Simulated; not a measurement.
# PtMn3, PBE: a self-consistent calculation at fixed positions

Program: an electronic-structure code (development build), plane waves with its own PAW datasets. The cell is strained, with displaced atoms. It was generated, and needn't be a real material.

## Input

Lengths are in Å, energies in eV and positions fractional. Keys for the starting density, mixing and convergence are left out.

```yaml
crystal:
  lattice:
    - [3.886791, -0.005658, 0.01079]
    - [-0.005658, 3.910053, 0.001737]
    - [0.01079, 0.001737, 3.85535]
  atoms:
    - { symbol: Pt, position: [0.090046, 0.004341, 0.984207] }
    - { symbol: Mn, position: [0.050045, 0.509365, 0.494696] }
    - { symbol: Mn, position: [0.528715, 0.949008, 0.527692] }
    - { symbol: Mn, position: [0.519292, 0.500091, 0.022624] }
kpoints:
  mp_grid: { grid: [5, 5, 5], shift: [0.0, 0.0, 0.0] }
magnetization:
  spin_polarized: false
scf:
  occupations: { method: fermi_dirac }
  lower_state_search: "off"
hamiltonian:
  pseudopotentials: { kind: paw }
  xc: pbe
basis:
  ecutwfc: 420
```

## Result

- Free energy: -24218.1769 eV per cell, -6054.5442 eV per atom (its zero depends on the PAW datasets)
- Energy extrapolated to zero smearing: -24218.0625 eV per cell
- Valence electrons: 63
- k-points at the start of the run: 63
- Spin: not polarised

Electrons near each atom are the smooth valence density's integral over a sphere (radii in Å: Pt 1.40, Mn 1.40). The spheres may overlap, only waves up to 11 Å⁻¹ are summed, and the values aren't ionic charges.

| Atom | Electrons |
|---|---|
| Pt 1 | 17.03 |
| Mn 2 | 14.46 |
| Mn 3 | 14.54 |
| Mn 4 | 14.51 |

Long-wave Fourier components of the smooth valence density, as the integral over the cell of the density times exp(-iG·r), in electrons:

| h k l | d, Å | Re | Im |
|---|---|---|---|
| 0 1 0 | 3.910 | 0.68 | 4.14 |
| 1 0 0 | 3.887 | -1.10 | -7.19 |
| 0 0 1 | 3.855 | 1.23 | 1.27 |
| 1 -1 0 | 2.761 | 0.18 | 0.94 |
| 1 1 0 | 2.752 | -0.88 | -4.55 |
| 0 1 1 | 2.747 | 0.29 | 0.42 |
| 1 0 1 | 2.745 | -0.84 | -2.59 |
| 0 1 -1 | 2.744 | 1.27 | -8.23 |
| 1 0 -1 | 2.730 | -1.43 | -3.01 |
| 1 -1 1 | 2.248 | 29.5 | -12.4 |
| 1 1 1 | 2.245 | 30.8 | -8.82 |
| 1 -1 -1 | 2.241 | 30.1 | -9.35 |
| 1 1 -1 | 2.235 | 29.5 | -5.36 |
| 0 2 0 | 1.955 | 26.3 | 3.13 |

This state isn't known to be the ground state. Spin polarisation was switched off, and a magnetic state may lie much lower.
